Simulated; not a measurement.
# CaRu2Ge2, r2SCAN +U with spin-orbit coupling: a self-consistent calculation at fixed positions

Program: an electronic-structure code (development build), plane waves with its own PAW datasets. The cell is a known structure type with other elements put in, at an estimated volume. It was generated, and needn't be a real material.

## Input

Lengths are in Å, energies in eV and positions fractional. Keys for the starting density, mixing and convergence are left out.

```yaml
crystal:
  lattice:
    - [0.0, 4.279982, 0.0]
    - [4.279982, 0.0, 0.0]
    - [2.139991, 2.139991, -4.989408]
  atoms:
    - { symbol: Ca, position: [0.0, 0.0, 0.0] }
    - { symbol: Ru, position: [0.75, 0.25, 0.5], spin: 2, spin_axis: [0.36672, 0.36672, -0.85501] }
    - { symbol: Ru, position: [0.25, 0.75, 0.5], spin: 2, spin_axis: [0.36672, 0.36672, -0.85501] }
    - { symbol: Ge, position: [0.375, 0.375, 0.25] }
    - { symbol: Ge, position: [0.625, 0.625, 0.75] }
kpoints:
  mp_grid: { grid: [5, 5, 4], shift: [0.5, 0.5, 0.5] }
magnetization:
  noncollinear: true
  spin_orbit: true
scf:
  occupations: { method: fermi_dirac, width: 0.0878 }
hamiltonian:
  pseudopotentials: { kind: paw_fr }
  xc: r2scan
  hubbard:
    projectors: all-electron-ortho-atomic
    sites: [{ species: Ru, l: d, u: 4.16, j: 0.99 }]
basis:
  ecutwfc: 500
```

## Result

- Free energy: -22187.1353 eV per cell, -4437.4271 eV per atom (its zero depends on the PAW datasets)
- Energy extrapolated to zero smearing: -22187.1137 eV per cell
- Valence electrons: 70
- k-points at the start of the run: 30
- Spin: spinor wavefunctions
- Total spin moment of the cell: about (0.4, 0.4, -1.0) μB

Electrons near each atom are the smooth valence density's integral over a sphere (radii in Å: Ca 1.40, Ru 1.40, Ge 1.40). The spheres may overlap, only waves up to 11 Å⁻¹ are summed, and the values aren't ionic charges. The spin moments are the program's own, under a smooth weight round each atom that overlaps its neighbours', so an atom can show some of a neighbour's spin and they needn't add up to the total.

| Atom | Electrons | Spin moment (x, y, z), μB |
|---|---|---|
| Ca 1 | 8.39 | 0.00, 0.00, 0.01 |
| Ru 2 | 15.31 | 0.23, 0.23, -0.52 |
| Ru 3 | 15.31 | 0.23, 0.23, -0.52 |
| Ge 4 | 13.40 | -0.02, -0.02, 0.06 |
| Ge 5 | 13.40 | -0.02, -0.02, 0.06 |

Eigenvalues of the Hubbard occupation matrices (spin and orbital together):

- Ru 2 4d: 0.46 0.53 0.64 0.71 0.86 0.86 0.87 0.88 0.89 0.90
- Ru 3 4d: 0.46 0.53 0.64 0.71 0.86 0.86 0.87 0.88 0.89 0.90

Long-wave Fourier components of the smooth valence density, as its integral over the cell times exp(-iG·r), in electrons:

| h k l | d, Å | Re | Im |
|---|---|---|---|
| 0 0 1 | 4.989 | -18.8 | 0.00 |
| 0 1 0 | 3.933 | -8.84 | 0.00 |
| 0 1 1 | 3.933 | -8.84 | 0.00 |
| 1 0 0 | 3.933 | -8.84 | 0.00 |
| 1 0 1 | 3.933 | -8.84 | 0.00 |
| 1 1 1 | 3.026 | 5.51 | 0.00 |
| 1 -1 0 | 3.026 | 5.51 | 0.00 |
| 0 1 2 | 2.626 | 17.5 | 0.00 |
| 0 1 -1 | 2.626 | 17.5 | 0.00 |
| 1 0 2 | 2.626 | 17.5 | 0.00 |
| 1 0 -1 | 2.626 | 17.5 | 0.00 |
| 1 1 0 | 2.588 | 21.5 | 0.00 |
| 1 1 2 | 2.588 | 21.5 | 0.00 |
| 1 -1 1 | 2.588 | 21.5 | 0.00 |

This state isn't known to be the ground state.
